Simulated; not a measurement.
# In4, PBE: a self-consistent calculation at fixed positions

Program: an electronic-structure code (development build), plane waves with its own PAW datasets. The cell is strained, with displaced atoms. It was generated, and needn't be a real material.

## Input

Lengths are in Å, energies in eV and positions fractional. Keys for the starting density, mixing and convergence are left out.

```yaml
crystal:
  lattice:
    - [-1.618696, 1.619812, 2.463794]
    - [4.857498, 1.619702, 2.464792]
    - [1.618586, 4.860317, -2.464445]
  atoms:
    - { symbol: In, position: [0.979246, 0.000537, 0.009214] }
    - { symbol: In, position: [0.513542, 0.484371, 0.023074] }
    - { symbol: In, position: [0.521229, 0.997285, 0.504085] }
    - { symbol: In, position: [0.024505, 0.516668, 0.502546] }
kpoints:
  mp_grid: { grid: [5, 4, 4], shift: [0.5, 0.0, 0.0] }
magnetization:
  spin_polarized: false
scf:
  occupations: { method: gaussian, width: 0.0605 }
  lower_state_search: "off"
hamiltonian:
  pseudopotentials: { kind: paw }
  xc: pbe
basis:
  ecutwfc: 420
```

## Result

- Free energy: -22391.3200 eV per cell, -5597.8300 eV per atom (its zero depends on the PAW datasets)
- Energy extrapolated to zero smearing: -22391.3192 eV per cell
- Valence electrons: 52
- k-points at the start of the run: 42
- Spin: not polarised

Electrons near each atom are the smooth valence density's integral over a sphere (radii in Å: In 1.40). The spheres may overlap, only waves up to 11 Å⁻¹ are summed, and the values aren't ionic charges.

| Atom | Electrons |
|---|---|
| In 1 | 11.39 |
| In 2 | 11.39 |
| In 3 | 11.39 |
| In 4 | 11.39 |

Long-wave Fourier components of the smooth valence density, as its integral over the cell times exp(-iG·r), in electrons:

| h k l | d, Å | Re | Im |
|---|---|---|---|
| 0 0 1 | 5.415 | -0.12 | -1.72 |
| 0 1 0 | 5.413 | 0.11 | 0.21 |
| 0 1 1 | 4.581 | -0.08 | -1.26 |
| 0 1 -1 | 3.356 | 0.21 | -2.62 |
| 1 0 0 | 3.355 | -0.07 | 1.60 |
| 1 1 0 | 2.930 | 0.24 | 3.78 |
| 1 0 -1 | 2.930 | -0.09 | 1.16 |
| 0 1 2 | 2.780 | 0.14 | 1.22 |
| 1 0 1 | 2.780 | 0.18 | 2.19 |
| 0 2 1 | 2.779 | 0.15 | 1.41 |
| 1 -1 0 | 2.779 | -0.09 | 1.05 |
| 0 0 2 | 2.708 | 27.0 | -3.31 |
| 1 1 1 | 2.707 | 26.9 | -3.25 |
| 0 2 0 | 2.707 | 27.0 | 0.10 |

This state isn't known to be the ground state.
